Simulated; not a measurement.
# Ag2Ga2Li4, a composed functional: a self-consistent calculation at fixed positions

Program: an electronic-structure code (development build), plane waves with its own PAW datasets. The cell is a known structure type with other elements put in, at an estimated volume. It was generated, and needn't be a real material.

## Input

Lengths are in Å, energies in eV and positions fractional. Keys for the starting density, mixing and convergence are left out.

```yaml
crystal:
  lattice:
    - [0.0, 5.362447, 0.0]
    - [5.362447, 0.0, 0.0]
    - [2.681224, 2.681224, -4.797219]
  atoms:
    - { symbol: Ag, position: [0.0, 0.0, 0.0] }
    - { symbol: Ag, position: [0.75, 0.25, 0.5] }
    - { symbol: Ga, position: [0.5, 0.5, 0.0] }
    - { symbol: Ga, position: [0.25, 0.75, 0.5] }
    - { symbol: Li, position: [0.375, 0.429, 0.75] }
    - { symbol: Li, position: [0.571, 0.125, 0.25] }
    - { symbol: Li, position: [0.875, 0.821, 0.75] }
    - { symbol: Li, position: [0.179, 0.625, 0.25] }
kpoints:
  mp_grid: { grid: [4, 4, 4], shift: [0.0, 0.0, 0.5] }
magnetization:
  spin_polarized: false
scf:
  occupations: { method: fermi_dirac, width: 0.0391 }
  lower_state_search: "off"
hamiltonian:
  pseudopotentials: { kind: paw }
  xc: { exchange: r2scan, correlation: pbe }
basis:
  ecutwfc: 500
```

## Result

- Free energy: -23599.2049 eV per cell, -2949.9006 eV per atom (its zero depends on the PAW datasets)
- Energy extrapolated to zero smearing: -23599.1998 eV per cell
- Valence electrons: 76
- k-points at the start of the run: 11
- Spin: not polarised

Electrons near each atom are the smooth valence density's integral over a sphere (radii in Å: Ag 1.40, Ga 1.40, Li 1.40). The spheres may overlap, only waves up to 11 Å⁻¹ are summed, and the values aren't ionic charges.

| Atom | Electrons |
|---|---|
| Ag 1 | 18.02 |
| Ag 2 | 18.02 |
| Ga 3 | 12.08 |
| Ga 4 | 12.08 |
| Li 5 | 3.45 |
| Li 6 | 3.45 |
| Li 7 | 3.45 |
| Li 8 | 3.45 |

Long-wave Fourier components of the smooth valence density, as the integral over the cell of the density times exp(-iG·r), in electrons:

| h k l | d, Å | Re | Im |
|---|---|---|---|
| 0 1 0 | 4.681 | 3.81 | -3.81 |
| 1 0 0 | 4.681 | 3.81 | 3.81 |
| 0 1 1 | 4.681 | 3.81 | 3.81 |
| 1 0 1 | 4.681 | 3.81 | -3.81 |
| 1 1 0 | 2.975 | 43.1 | 6.73 |
| 1 1 2 | 2.975 | 43.1 | -6.73 |
| 1 -1 1 | 2.975 | 43.1 | 6.73 |
| 1 -1 -1 | 2.975 | 43.1 | -6.73 |
| 0 1 -1 | 2.747 | 4.03 | 4.03 |
| 1 0 -1 | 2.747 | 4.03 | -4.03 |
| 0 1 2 | 2.747 | 4.03 | -4.03 |
| 1 0 2 | 2.747 | 4.03 | 4.03 |
| 0 2 1 | 2.681 | 34.0 | 0.00 |
| 2 0 1 | 2.681 | 34.0 | 0.00 |

This state isn't known to be the ground state.
